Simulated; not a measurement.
# Ni3NF3, r2SCAN +U with spin-orbit coupling: a self-consistent calculation at fixed positions

Program: an electronic-structure code (development build), plane waves with its own PAW datasets. The cell is a known structure type with other elements put in, then strained and with its atoms displaced. It was generated, and needn't be a real material.

## Input

Lengths are in Å, energies in eV and positions fractional. Keys for the starting density, mixing and convergence are left out.

```yaml
crystal:
  lattice:
    - [3.963399, -0.056429, -0.0489]
    - [-0.056429, 4.053934, 7.2e-05]
    - [-0.0489, 7.2e-05, 3.958577]
  atoms:
    - { symbol: Ni, position: [0.000118, 0.476478, 0.465452], spin: 2, spin_axis: [-0.01235, 2.0e-05, 0.99992] }
    - { symbol: Ni, position: [0.49632, 0.005368, 0.503343], spin: -2, spin_axis: [-0.01235, 2.0e-05, 0.99992] }
    - { symbol: Ni, position: [0.499634, 0.48727, 0.044981], spin: 2, spin_axis: [-0.01235, 2.0e-05, 0.99992] }
    - { symbol: "N", position: [0.46245, 0.4972, 0.517055] }
    - { symbol: F, position: [0.530818, 0.023912, 0.033245] }
    - { symbol: F, position: [0.025009, 0.489703, 0.00957] }
    - { symbol: F, position: [0.040547, 0.991632, 0.549377] }
kpoints:
  mp_grid: { grid: [5, 5, 5], shift: [0.5, 0.0, 0.0] }
magnetization:
  noncollinear: true
  spin_orbit: true
scf:
  occupations: { method: fermi_dirac }
hamiltonian:
  pseudopotentials: { kind: paw_fr }
  xc: r2scan
  hubbard:
    projectors: all-electron-ortho-atomic
    sites: [{ species: Ni, l: d, u_eff: 4.02 }]
total_charge: 1
basis:
  ecutwfc: 500
```

## Result

- Free energy: -20353.4412 eV per cell, -2907.6345 eV per atom (its zero depends on the PAW datasets)
- Energy extrapolated to zero smearing: -20353.4197 eV per cell
- Valence electrons: 79
- k-points at the start of the run: 125
- Spin: spinor wavefunctions
- Total spin moment of the cell: about (0.0, 0.0, 1.8) μB

Electrons near each atom are the smooth valence density's integral over a sphere (radii in Å: Ni 1.38, N 1.02, F 0.96). The spheres may overlap, only waves up to 11 Å⁻¹ are summed, and the values aren't ionic charges. The spin moments are the program's own, under a smooth weight round each atom that overlaps its neighbours', so an atom can show some of a neighbour's spin and they needn't add up to the total.

| Atom | Electrons | Spin moment (x, y, z), μB |
|---|---|---|
| Ni 1 | 18.09 | -0.02, 0.00, 1.64 |
| Ni 2 | 18.02 | 0.02, 0.00, -1.63 |
| Ni 3 | 18.07 | -0.02, 0.00, 1.66 |
| N 4 | 5.04 | 0.00, 0.00, 0.14 |
| F 5 | 6.81 | 0.00, 0.00, -0.01 |
| F 6 | 6.83 | 0.00, 0.00, 0.35 |
| F 7 | 6.80 | 0.00, 0.00, -0.04 |

Eigenvalues of the Hubbard occupation matrices (spin and orbital together):

- Ni 1 3d: 0.08 0.20 0.93 0.98 0.99 0.99 0.99 1.00 1.00 1.00
- Ni 2 3d: 0.09 0.17 0.93 0.98 0.99 0.99 1.00 1.00 1.00 1.00
- Ni 3 3d: 0.08 0.18 0.94 0.98 0.99 0.99 0.99 1.00 1.00 1.00

Long-wave Fourier components of the smooth valence density, as its integral over the cell times exp(-iG·r), in electrons:

| h k l | d, Å | Re | Im |
|---|---|---|---|
| 0 1 0 | 4.053 | -12.8 | -4.98 |
| 1 0 0 | 3.961 | -12.9 | -2.68 |
| 0 0 1 | 3.958 | -13.0 | -6.38 |
| 1 -1 0 | 2.874 | -15.1 | 0.67 |
| 1 0 -1 | 2.835 | -14.3 | -0.06 |
| 0 1 -1 | 2.832 | -13.7 | -7.19 |
| 0 1 1 | 2.831 | -15.7 | 7.19 |
| 1 1 0 | 2.794 | -14.6 | 1.34 |
| 1 0 1 | 2.766 | -12.9 | 4.98 |
| 1 -1 -1 | 2.345 | 17.8 | -1.80 |
| 1 -1 1 | 2.306 | 18.9 | 1.91 |
| 1 1 -1 | 2.302 | 18.0 | 2.80 |
| 1 1 1 | 2.264 | 18.7 | 6.36 |
| 0 2 0 | 2.026 | 45.1 | 3.90 |

This state isn't known to be the ground state.
